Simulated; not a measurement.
# SeTb, a composed functional: a self-consistent calculation at fixed positions

Program: an electronic-structure code (development build), plane waves with its own PAW datasets. The cell is a known structure type with other elements put in, at an estimated volume. It was generated, and needn't be a real material.

## Input

Lengths are in Å, energies in eV and positions fractional. Keys for the starting density, mixing and convergence are left out.

```yaml
crystal:
  lattice:
    - [0.0, 2.826913, 2.826913]
    - [2.826913, 0.0, 2.826913]
    - [2.826913, 2.826913, 0.0]
  atoms:
    - { symbol: Se, position: [0.0, 0.0, 0.0], spin: 0.0 }
    - { symbol: Tb, position: [0.5, 0.5, 0.5], spin: 6.0 }
kpoints:
  mp_grid: { grid: [3, 3, 3], shift: [0, 0, 0] }
magnetization:
  spin_polarized: true
scf:
  occupations: { method: fermi_dirac }
hamiltonian:
  pseudopotentials: { kind: paw }
  xc:
    exchange: pbe
    correlation: pbe
    exx: { coeff: 0.37, omega: 0.204 }
basis:
  ecutwfc: 420
```

## Result

The hybrid ran on the mesh above. Its free energy and density were then corrected to a 6×6×6 mesh, by adding the change that a PBE run showed between the two meshes.

- Free energy: -15421.6456 eV per cell, -7710.8228 eV per atom (its zero depends on the PAW datasets)
- Valence electrons: 35
- Spin: collinear
- Total spin moment of the cell: about 6.6 μB

Electrons near each atom are the smooth valence density's integral over a sphere (radii in Å: Se 1.40, Tb 1.40). The spheres may overlap, only waves up to 11 Å⁻¹ are summed, and the values aren't ionic charges. The spin moments are the program's own, from other spheres that don't overlap.

| Atom | Electrons | Spin moment, μB |
|---|---|---|
| Se 1 | 15.29 | -0.01 |
| Tb 2 | 16.75 | 6.19 |

Long-wave Fourier components of the smooth valence density, as its integral over the cell times exp(-iG·r), in electrons:

| h k l | d, Å | Re | Im |
|---|---|---|---|
| 0 1 0 | 3.264 | -0.68 | 0.00 |
| 1 0 0 | 3.264 | -0.68 | 0.00 |
| 1 1 1 | 3.264 | -0.68 | 0.00 |
| 0 0 1 | 3.264 | -0.68 | 0.00 |
| 0 1 1 | 2.827 | 21.4 | 0.00 |
| 1 0 1 | 2.827 | 21.4 | 0.00 |
| 1 1 0 | 2.827 | 21.4 | 0.00 |
| 0 1 -1 | 1.999 | 15.3 | 0.00 |
| 1 0 -1 | 1.999 | 15.3 | 0.00 |
| 1 1 2 | 1.999 | 15.3 | 0.00 |
| 1 2 1 | 1.999 | 15.3 | 0.00 |
| 1 -1 0 | 1.999 | 15.3 | 0.00 |
| 2 1 1 | 1.999 | 15.3 | 0.00 |
| 1 2 2 | 1.705 | 0.57 | 0.00 |

This state isn't known to be the ground state. An open f shell has many self-consistent states, and a run often ends in a higher one.
